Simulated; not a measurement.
# Gd4In2Ge4, PBE: a self-consistent calculation at fixed positions

Program: an electronic-structure code (development build), plane waves with its own PAW datasets. The cell is disordered. It was generated, and needn't be a real material.

## Input

Lengths are in Å, energies in eV and positions fractional. Keys for the starting density, mixing and convergence are left out.

```yaml
crystal:
  lattice:
    - [6.636288, -0.747491, 0.980282]
    - [0.488244, 5.594465, 1.017572]
    - [-0.450011, -0.339658, 6.279281]
  atoms:
    - { symbol: Gd, position: [0.714818, 0.087925, 0.548875] }
    - { symbol: Gd, position: [0.91158, 0.468106, 0.853103] }
    - { symbol: Gd, position: [0.452683, 0.239926, 0.988411] }
    - { symbol: Gd, position: [0.250019, 0.285308, 0.487443] }
    - { symbol: In, position: [0.836321, 0.937897, 0.027811] }
    - { symbol: In, position: [0.661016, 0.58774, 0.33363] }
    - { symbol: Ge, position: [0.347327, 0.783444, 0.496649] }
    - { symbol: Ge, position: [0.187891, 0.904477, 0.837379] }
    - { symbol: Ge, position: [0.522255, 0.745474, 0.883481] }
    - { symbol: Ge, position: [0.004948, 0.756042, 0.395219] }
kpoints:
  mp_grid: { grid: [3, 3, 3], shift: [0.5, 0.0, 0.0] }
magnetization:
  spin_polarized: false
scf:
  occupations: { method: fermi_dirac }
  lower_state_search: "off"
hamiltonian:
  pseudopotentials: { kind: paw }
  xc: pbe
basis:
  ecutwfc: 420
```

## Result

- Free energy: -65677.3489 eV per cell, -6567.7349 eV per atom (its zero depends on the PAW datasets)
- Energy extrapolated to zero smearing: -65675.7340 eV per cell
- Valence electrons: 154
- k-points at the start of the run: 14
- Spin: not polarised

Electrons near each atom are the smooth valence density's integral over a sphere (radii in Å: Gd 1.40, In 1.40, Ge 1.40). The spheres may overlap, only waves up to 11 Å⁻¹ are summed, and the values aren't ionic charges.

| Atom | Electrons |
|---|---|
| Gd 1 | 15.96 |
| Gd 2 | 15.93 |
| Gd 3 | 15.95 |
| Gd 4 | 15.96 |
| In 5 | 11.78 |
| In 6 | 11.71 |
| Ge 7 | 13.13 |
| Ge 8 | 13.11 |
| Ge 9 | 13.10 |
| Ge 10 | 13.01 |

Long-wave Fourier components of the smooth valence density, as its integral over the cell times exp(-iG·r), in electrons:

| h k l | d, Å | Re | Im |
|---|---|---|---|
| 1 0 0 | 6.728 | -7.74 | 1.94 |
| 0 0 1 | 6.239 | -6.65 | 16.6 |
| 0 1 0 | 5.667 | 9.50 | 13.2 |
| 1 0 1 | 4.771 | 1.64 | 11.4 |
| 0 1 1 | 4.468 | 3.38 | 4.04 |
| 1 0 -1 | 4.401 | -10.1 | 10.7 |
| 1 -1 0 | 4.352 | -0.19 | -10.7 |
| 1 1 0 | 4.317 | -4.67 | 4.34 |
| 0 1 -1 | 3.967 | -3.12 | -8.74 |
| 1 1 1 | 3.813 | 10.9 | -5.53 |
| 1 -1 -1 | 3.637 | 10.3 | 9.33 |
| 1 -1 1 | 3.506 | -0.12 | -31.5 |
| 2 0 0 | 3.364 | -5.42 | 10.7 |
| 1 1 -1 | 3.335 | -18.5 | -6.47 |

This state isn't known to be the ground state.
